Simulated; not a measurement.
# Hf4Au2, a composed functional: a self-consistent calculation at fixed positions

Program: an electronic-structure code (development build), plane waves with its own PAW datasets. The cell is strained, with displaced atoms. It was generated, and needn't be a real material.

## Input

Lengths are in Å, energies in eV and positions fractional. Keys for the starting density, mixing and convergence are left out.

```yaml
crystal:
  lattice:
    - [-0.00684, 6.48366, 0.00223]
    - [3.21175, -0.00342, 0.036027]
    - [1.539459, 1.617203, -5.827547]
  atoms:
    - { symbol: Hf, position: [0.165771, 0.357957, 0.334489] }
    - { symbol: Hf, position: [0.667452, 0.323296, 0.320612] }
    - { symbol: Hf, position: [0.338484, 0.659575, 0.677125] }
    - { symbol: Hf, position: [0.825514, 0.658368, 0.690187] }
    - { symbol: Au, position: [0.998308, 0.000565, 0.993841] }
    - { symbol: Au, position: [0.508925, 0.002763, 0.993315] }
kpoints:
  mp_grid: { grid: [3, 6, 3], shift: [0.5, 0.5, 0.5] }
magnetization:
  spin_polarized: false
scf:
  occupations: { method: fermi_dirac }
  lower_state_search: "off"
hamiltonian:
  pseudopotentials: { kind: paw }
  xc: { exchange: { rpw86: 0.66, slater: 0.34 }, correlation: lda }
basis:
  ecutwfc: 420
```

## Result

- Free energy: -89297.5613 eV per cell, -14882.9269 eV per atom (its zero depends on the PAW datasets)
- Energy extrapolated to zero smearing: -89297.5101 eV per cell
- Valence electrons: 142
- k-points at the start of the run: 27
- Spin: not polarised

Electrons near each atom are the smooth valence density's integral over a sphere (radii in Å: Hf 1.40, Au 1.40). The spheres may overlap, only waves up to 11 Å⁻¹ are summed, and the values aren't ionic charges.

| Atom | Electrons |
|---|---|
| Hf 1 | 23.99 |
| Hf 2 | 24.01 |
| Hf 3 | 24.03 |
| Hf 4 | 24.04 |
| Au 5 | 18.03 |
| Au 6 | 18.06 |

Long-wave Fourier components of the smooth valence density, as its integral over the cell times exp(-iG·r), in electrons:

| h k l | d, Å | Re | Im |
|---|---|---|---|
| 1 0 0 | 6.249 | -1.41 | 2.18 |
| 0 0 1 | 5.845 | -7.17 | 2.77 |
| 1 0 1 | 4.982 | -0.07 | 2.70 |
| 1 0 -1 | 3.794 | 1.03 | 3.93 |
| 2 0 0 | 3.124 | -11.8 | -1.51 |
| 2 0 1 | 3.123 | -15.2 | 0.91 |
| 0 1 0 | 3.114 | -14.0 | -0.11 |
| 0 1 1 | 3.079 | -12.5 | 1.62 |
| 1 0 2 | 2.968 | 1.14 | -1.01 |
| 0 0 2 | 2.922 | -18.9 | 4.80 |
| 1 -1 0 | 2.865 | -2.29 | 2.94 |
| 1 1 1 | 2.847 | 4.33 | -1.58 |
| 1 1 0 | 2.715 | 0.26 | 2.76 |
| 1 -1 -1 | 2.684 | 0.26 | -6.94 |

This state isn't known to be the ground state.
